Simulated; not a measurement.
# TaCuN2, HSE06: a self-consistent calculation at fixed positions

Program: an electronic-structure code (development build), plane waves with its own PAW datasets. The cell matches entry 4030363 of the Crystallography Open Database, at 0.973 times its volume per atom.

## Input

Lengths are in Å, energies in eV and positions fractional. Keys for the starting density, mixing and convergence are left out.

```yaml
crystal:
  lattice:
    - [3.107815, 0.0, 0.0]
    - [-1.553908, 2.691451, 0.0]
    - [0.0, -1.794297, 5.760428]
  atoms:
    - { symbol: Ta, position: [0.5, 0.0, 0.5] }
    - { symbol: Cu, position: [0.0, 0.0, 0.0], spin: 1.0 }
    - { symbol: "N", position: [0.119, 0.238, 0.357] }
    - { symbol: "N", position: [0.881, 0.762, 0.643] }
kpoints:
  mp_grid: { grid: [4, 4, 2], shift: [0, 0, 0] }
magnetization:
  spin_polarized: true
scf:
  occupations: { method: cold, width: 0.0104 }
hamiltonian:
  pseudopotentials: { kind: paw }
  xc: hse06
basis:
  ecutwfc: 420
```

## Result

The hybrid ran on the mesh above. Its free energy and density were then corrected to a 7×7×3 mesh, by adding the change that a PBE run showed between the two meshes.

- Free energy: -17325.4809 eV per cell, -4331.3702 eV per atom (its zero depends on the PAW datasets)
- Valence electrons: 42
- k-points at the start of the run: 14
- Spin: collinear, with every site's spin moment under 0.01 μB

Electrons near each atom are the smooth valence density's integral over a sphere (radii in Å: Ta 1.40, Cu 1.40, N 1.02). The spheres may overlap, only waves up to 11 Å⁻¹ are summed, and the values aren't ionic charges.

| Atom | Electrons |
|---|---|
| Ta 1 | 12.30 |
| Cu 2 | 18.47 |
| N 3 | 5.30 |
| N 4 | 5.30 |

Long-wave Fourier components of the smooth valence density, as its integral over the cell times exp(-iG·r), in electrons:

| h k l | d, Å | Re | Im |
|---|---|---|---|
| 0 0 1 | 5.760 | 1.36 | 0.00 |
| 0 0 2 | 2.880 | 19.0 | 0.00 |
| 0 1 -1 | 2.659 | 12.9 | 0.00 |
| 1 0 0 | 2.659 | 12.9 | 0.00 |
| 1 -1 0 | 2.659 | 12.9 | 0.00 |
| 0 1 0 | 2.570 | 19.2 | 0.00 |
| 1 0 -1 | 2.570 | 19.2 | 0.00 |
| 1 -1 1 | 2.570 | 19.2 | 0.00 |
| 0 1 -2 | 2.284 | 11.8 | 0.00 |
| 1 0 1 | 2.284 | 11.8 | 0.00 |
| 1 -1 -1 | 2.284 | 11.8 | 0.00 |
| 0 1 1 | 2.123 | 4.16 | 0.00 |
| 1 0 -2 | 2.123 | 4.16 | 0.00 |
| 1 -1 2 | 2.123 | 4.16 | 0.00 |

This state isn't known to be the ground state.
